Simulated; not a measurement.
# Pt5La, r2SCAN: a self-consistent calculation at fixed positions

Program: an electronic-structure code (development build), plane waves with its own PAW datasets. The cell is disordered. It was generated, and needn't be a real material.

## Input

Lengths are in Å, energies in eV and positions fractional. Keys for the starting density, mixing and convergence are left out.

```yaml
crystal:
  lattice:
    - [4.425213, 0.966714, -0.952715]
    - [-0.424043, 4.531465, -0.427364]
    - [0.433362, 0.94514, 5.807267]
  atoms:
    - { symbol: Pt, position: [0.844176, 0.098945, 0.445351] }
    - { symbol: Pt, position: [0.359018, 0.406928, 0.513317] }
    - { symbol: Pt, position: [0.877773, 0.548535, 0.68429] }
    - { symbol: Pt, position: [0.29422, 0.895116, 0.715887] }
    - { symbol: Pt, position: [0.114887, 0.118772, 0.080475] }
    - { symbol: La, position: [0.670593, 0.650171, 0.138705] }
kpoints:
  mp_grid: { grid: [4, 4, 3], shift: [0.5, 0.0, 0.5] }
magnetization:
  spin_polarized: false
scf:
  occupations: { method: cold, width: 0.0324 }
  lower_state_search: "off"
hamiltonian:
  pseudopotentials: { kind: paw }
  xc: r2scan
basis:
  ecutwfc: 500
```

## Result

- Free energy: -68949.9779 eV per cell, -11491.6630 eV per atom (its zero depends on the PAW datasets)
- Energy extrapolated to zero smearing: -68949.9778 eV per cell
- Valence electrons: 101
- k-points at the start of the run: 24
- Spin: not polarised

Electrons near each atom are the smooth valence density's integral over a sphere (radii in Å: Pt 1.40, La 1.40). The spheres may overlap, only waves up to 11 Å⁻¹ are summed, and the values aren't ionic charges.

| Atom | Electrons |
|---|---|
| Pt 1 | 17.22 |
| Pt 2 | 17.14 |
| Pt 3 | 17.10 |
| Pt 4 | 17.13 |
| Pt 5 | 16.98 |
| La 6 | 8.26 |

Long-wave Fourier components of the smooth valence density, as its integral over the cell times exp(-iG·r), in electrons:

| h k l | d, Å | Re | Im |
|---|---|---|---|
| 0 0 1 | 5.854 | -21.0 | 11.8 |
| 1 0 0 | 4.558 | 12.8 | -6.53 |
| 0 1 0 | 4.515 | 3.96 | -7.44 |
| 1 0 -1 | 3.802 | -2.70 | -4.75 |
| 0 1 1 | 3.712 | -4.19 | -1.83 |
| 1 1 0 | 3.468 | 5.44 | -17.0 |
| 0 1 -1 | 3.453 | 22.9 | 13.2 |
| 1 0 1 | 3.421 | 12.3 | -6.15 |
| 1 1 -1 | 3.017 | -14.5 | -14.6 |
| 1 -1 0 | 2.998 | 10.9 | -2.11 |
| 1 1 1 | 2.951 | -1.00 | -29.1 |
| 0 0 2 | 2.927 | 6.70 | -19.8 |
| 1 -1 -1 | 2.810 | -11.6 | 11.4 |
| 1 0 -2 | 2.594 | 7.78 | 3.09 |

This state isn't known to be the ground state.
